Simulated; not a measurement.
# Y3Ga3Mg3, PBE: a self-consistent calculation at fixed positions

Program: an electronic-structure code (development build), plane waves with its own PAW datasets. The cell is strained, with displaced atoms. It was generated, and needn't be a real material.

## Input

Lengths are in Å, energies in eV and positions fractional. Keys for the starting density, mixing and convergence are left out.

```yaml
crystal:
  lattice:
    - [3.702754, 6.244972, -0.060158]
    - [-3.479693, 6.116188, 0.010679]
    - [-0.043079, -0.017372, 4.345757]
  atoms:
    - { symbol: "Y", position: [0.555243, 0.439777, 0.516052] }
    - { symbol: "Y", position: [0.430278, 0.984209, 0.527179] }
    - { symbol: "Y", position: [0.990538, 0.55868, 0.4952] }
    - { symbol: Ga, position: [0.344874, 0.320957, 6.1e-05] }
    - { symbol: Ga, position: [0.682046, 0.658271, 0.974325] }
    - { symbol: Ga, position: [0.996314, 0.990811, 0.545068] }
    - { symbol: Mg, position: [0.246328, 0.760987, 0.014057] }
    - { symbol: Mg, position: [0.746404, 0.019199, 0.969316] }
    - { symbol: Mg, position: [0.979546, 0.245883, 0.075791] }
kpoints:
  mp_grid: { grid: [3, 3, 4], shift: [0.0, 0.0, 0.5] }
magnetization:
  spin_polarized: false
scf:
  occupations: { method: fermi_dirac }
  lower_state_search: "off"
hamiltonian:
  pseudopotentials: { kind: paw }
  xc: pbe
basis:
  ecutwfc: 420
```

## Result

- Free energy: -28670.2978 eV per cell, -3185.5886 eV per atom (its zero depends on the PAW datasets)
- Energy extrapolated to zero smearing: -28670.2655 eV per cell
- Valence electrons: 102
- k-points at the start of the run: 18
- Spin: not polarised

Electrons near each atom are the smooth valence density's integral over a sphere (radii in Å: Y 1.40, Ga 1.40, Mg 1.40). The spheres may overlap, only waves up to 11 Å⁻¹ are summed, and the values aren't ionic charges.

| Atom | Electrons |
|---|---|
| Y 1 | 8.90 |
| Y 2 | 8.89 |
| Y 3 | 8.88 |
| Ga 4 | 12.17 |
| Ga 5 | 12.25 |
| Ga 6 | 12.15 |
| Mg 7 | 9.06 |
| Mg 8 | 9.14 |
| Mg 9 | 9.13 |

Long-wave Fourier components of the smooth valence density, as its integral over the cell times exp(-iG·r), in electrons:

| h k l | d, Å | Re | Im |
|---|---|---|---|
| 1 0 0 | 6.305 | 1.56 | 2.20 |
| 1 1 0 | 6.178 | 3.41 | -0.74 |
| 0 1 0 | 6.112 | 2.26 | -0.39 |
| 0 0 1 | 4.345 | 12.7 | 3.64 |
| 2 1 0 | 3.629 | 15.8 | -6.76 |
| 1 0 -1 | 3.613 | -4.30 | 4.58 |
| 1 -1 0 | 3.589 | 13.5 | 2.28 |
| 1 1 -1 | 3.567 | -2.17 | 0.26 |
| 0 1 1 | 3.563 | -9.57 | 1.94 |
| 1 0 1 | 3.543 | -10.3 | -1.80 |
| 1 1 1 | 3.542 | -8.68 | 1.74 |
| 0 1 -1 | 3.520 | -1.57 | -5.80 |
| 1 2 0 | 3.518 | 19.0 | 5.91 |
| 2 0 0 | 3.153 | 5.46 | 4.64 |

This state isn't known to be the ground state.
